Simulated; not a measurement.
# NiI2, r2SCAN: a self-consistent calculation at fixed positions

Program: an electronic-structure code (development build), plane waves with its own PAW datasets. The system is an isolated atom, molecule or cluster in a periodic box.

## Input

Lengths are in Å, energies in eV and positions fractional. Keys for the starting density, mixing and convergence are left out.

```yaml
crystal:
  lattice:
    - [11.125191, 0.0, 0.0]
    - [0.0, 11.018946, 0.0]
    - [0.0, 0.0, 11.785139]
  atoms:
    - { symbol: Ni, position: [0.499363706, 0.49626558, 0.503253112], spin: 2 }
    - { symbol: I, position: [0.623967679, 0.379658031, 0.354975136] }
    - { symbol: I, position: [0.376032321, 0.620341969, 0.645024864] }
kpoints:
  mp_grid: { grid: [1, 1, 1], shift: [0.0, 0.0, 0.0] }
magnetization:
  spin_polarized: true
scf:
  occupations: { method: fermi_dirac }
hamiltonian:
  pseudopotentials: { kind: paw }
  xc: r2scan
basis:
  ecutwfc: 500
```

## Result

- Free energy: -20900.1832 eV per cell, -6966.7277 eV per atom (its zero depends on the PAW datasets)
- Energy extrapolated to zero smearing: -20900.1804 eV per cell
- Valence electrons: 52
- k-points at the start of the run: 1
- Spin: collinear
- Total spin moment of the cell: about 2.0 μB

Electrons near each atom are the smooth valence density's integral over a sphere (radii in Å: Ni 1.38, I 1.40). The spheres may overlap, only waves up to 11 Å⁻¹ are summed, and the values aren't ionic charges. The spin moments are the program's own, from other spheres that don't overlap.

| Atom | Electrons | Spin moment, μB |
|---|---|---|
| Ni 1 | 16.88 | 1.54 |
| I 2 | 15.05 | 0.11 |
| I 3 | 15.05 | 0.11 |

Long-wave Fourier components of the smooth valence density, as its integral over the cell times exp(-iG·r), in electrons:

| h k l | d, Å | Re | Im |
|---|---|---|---|
| 0 0 1 | 11.785 | -37.5 | 0.35 |
| 1 0 0 | 11.125 | -40.6 | -0.07 |
| 0 1 0 | 11.019 | -41.1 | -0.41 |
| 1 0 1 | 8.090 | 48.1 | -0.28 |
| 1 0 -1 | 8.090 | 13.3 | 0.41 |
| 0 1 1 | 8.049 | 14.0 | 0.05 |
| 0 1 -1 | 8.049 | 47.9 | 0.74 |
| 1 1 0 | 7.829 | 48.1 | 0.46 |
| 1 -1 0 | 7.829 | 18.1 | -0.33 |
| 1 1 1 | 6.521 | -35.5 | -0.12 |
| 1 1 -1 | 6.521 | -34.4 | -0.79 |
| 1 -1 1 | 6.521 | -40.9 | 0.66 |
| 1 -1 -1 | 6.521 | 6.59 | -0.02 |
| 0 0 2 | 5.893 | 9.10 | -0.66 |

This state isn't known to be the ground state.
